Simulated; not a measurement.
# GeMn3, PBE: a self-consistent calculation at fixed positions

Program: an electronic-structure code (development build), plane waves with its own PAW datasets. The cell matches entry 1533527 of the Crystallography Open Database, at 1.048 times its volume per atom.

## Input

Lengths are in Å, energies in eV and positions fractional. Keys for the starting density, mixing and convergence are left out.

```yaml
crystal:
  lattice:
    - [3.861653, 0.0, 0.0]
    - [0.0, 3.861653, 0.0]
    - [0.0, 0.0, 3.861653]
  atoms:
    - { symbol: Ge, position: [0.0, 0.0, 0.0] }
    - { symbol: Mn, position: [0.0, 0.5, 0.5] }
    - { symbol: Mn, position: [0.5, 0.0, 0.5] }
    - { symbol: Mn, position: [0.5, 0.5, 0.0] }
kpoints:
  mp_grid: { grid: [5, 5, 5], shift: [0.5, 0.5, 0.5] }
magnetization:
  spin_polarized: false
scf:
  occupations: { method: fermi_dirac }
  lower_state_search: "off"
hamiltonian:
  pseudopotentials: { kind: paw }
  xc: pbe
basis:
  ecutwfc: 420
```

## Result

- Free energy: -15989.6168 eV per cell, -3997.4042 eV per atom (its zero depends on the PAW datasets)
- Energy extrapolated to zero smearing: -15989.3983 eV per cell
- Valence electrons: 59
- k-points at the start of the run: 10
- Spin: not polarised

Electrons near each atom are the smooth valence density's integral over a sphere (radii in Å: Ge 1.40, Mn 1.40). The spheres may overlap, only waves up to 11 Å⁻¹ are summed, and the values aren't ionic charges.

| Atom | Electrons |
|---|---|
| Ge 1 | 13.07 |
| Mn 2 | 14.46 |
| Mn 3 | 14.46 |
| Mn 4 | 14.46 |

Long-wave Fourier components of the smooth valence density, as the integral over the cell of the density times exp(-iG·r), in electrons:

| h k l | d, Å | Re | Im |
|---|---|---|---|
| 0 0 1 | 3.862 | -0.96 | 0.00 |
| 0 1 0 | 3.862 | -0.96 | 0.00 |
| 1 0 0 | 3.862 | -0.96 | 0.00 |
| 0 1 1 | 2.731 | -0.61 | 0.00 |
| 0 1 -1 | 2.731 | -0.61 | 0.00 |
| 1 0 1 | 2.731 | -0.61 | 0.00 |
| 1 0 -1 | 2.731 | -0.61 | 0.00 |
| 1 1 0 | 2.731 | -0.61 | 0.00 |
| 1 -1 0 | 2.731 | -0.61 | 0.00 |
| 1 1 1 | 2.229 | 32.7 | 0.00 |
| 1 1 -1 | 2.229 | 32.7 | 0.00 |
| 1 -1 1 | 2.229 | 32.7 | 0.00 |
| 1 -1 -1 | 2.229 | 32.7 | 0.00 |
| 0 0 2 | 1.931 | 28.6 | 0.00 |

This state isn't known to be the ground state. Spin polarisation was switched off, and a magnetic state may lie much lower.
